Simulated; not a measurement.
# Tl2Se3In2, PBEsol: a self-consistent calculation at fixed positions

Program: an electronic-structure code (development build), plane waves with its own PAW datasets. The cell is a crystal's, with a point defect. It was generated, and needn't be a real material.

## Input

Lengths are in Å, energies in eV and positions fractional. Keys for the starting density, mixing and convergence are left out.

```yaml
crystal:
  lattice:
    - [-4.142564, 4.202945, 3.444401]
    - [4.102423, -4.226567, 3.424911]
    - [4.075526, 4.159529, -3.472272]
  atoms:
    - { symbol: Tl, position: [0.2626, 0.238404, 0.996825] }
    - { symbol: Tl, position: [0.728948, 0.716826, 0.03791] }
    - { symbol: Se, position: [0.686067, 0.219044, 0.886364] }
    - { symbol: Se, position: [0.221816, 0.368204, 0.497606] }
    - { symbol: Se, position: [0.788937, 0.651853, 0.447422] }
    - { symbol: In, position: [0.683877, 0.27092, 0.481553] }
    - { symbol: In, position: [0.24474, 0.724987, 0.511285] }
kpoints:
  mp_grid: { grid: [4, 4, 3], shift: [0.0, 0.5, 0.5] }
magnetization:
  spin_polarized: false
scf:
  occupations: { method: fermi_dirac, width: 0.1073 }
  lower_state_search: "off"
hamiltonian:
  pseudopotentials: { kind: paw }
  xc: pbesol
basis:
  ecutwfc: 420
```

## Result

- Free energy: -49914.9904 eV per cell, -7130.7129 eV per atom (its zero depends on the PAW datasets)
- Energy extrapolated to zero smearing: -49914.9555 eV per cell
- Valence electrons: 100
- k-points at the start of the run: 24
- Spin: not polarised

Electrons near each atom are the smooth valence density's integral over a sphere (radii in Å: Tl 1.40, Se 1.40, In 1.40). The spheres may overlap, only waves up to 11 Å⁻¹ are summed, and the values aren't ionic charges.

| Atom | Electrons |
|---|---|
| Tl 1 | 11.17 |
| Tl 2 | 11.18 |
| Se 3 | 14.84 |
| Se 4 | 14.99 |
| Se 5 | 15.01 |
| In 6 | 11.38 |
| In 7 | 11.43 |

Long-wave Fourier components of the smooth valence density, as its integral over the cell times exp(-iG·r), in electrons:

| h k l | d, Å | Re | Im |
|---|---|---|---|
| 1 -1 0 | 5.894 | 5.09 | -9.11 |
| 0 0 1 | 5.799 | -17.6 | 1.73 |
| 0 1 -1 | 5.326 | 7.68 | -16.4 |
| 1 0 -1 | 5.290 | -8.25 | 15.2 |
| 1 0 0 | 5.290 | -5.73 | 11.8 |
| 0 1 0 | 5.229 | -19.1 | -12.9 |
| 1 -1 1 | 4.181 | 7.69 | -14.1 |
| 1 -1 -1 | 4.088 | 11.6 | 11.2 |
| 1 1 -1 | 3.434 | 2.79 | -15.1 |
| 1 -2 1 | 3.291 | 19.0 | -3.56 |
| 2 -1 0 | 3.288 | 32.4 | -5.82 |
| 0 1 -2 | 3.272 | -28.2 | -1.96 |
| 2 -1 -1 | 3.265 | -33.0 | -10.2 |
| 1 -2 0 | 3.245 | -15.9 | -12.0 |

This state isn't known to be the ground state.
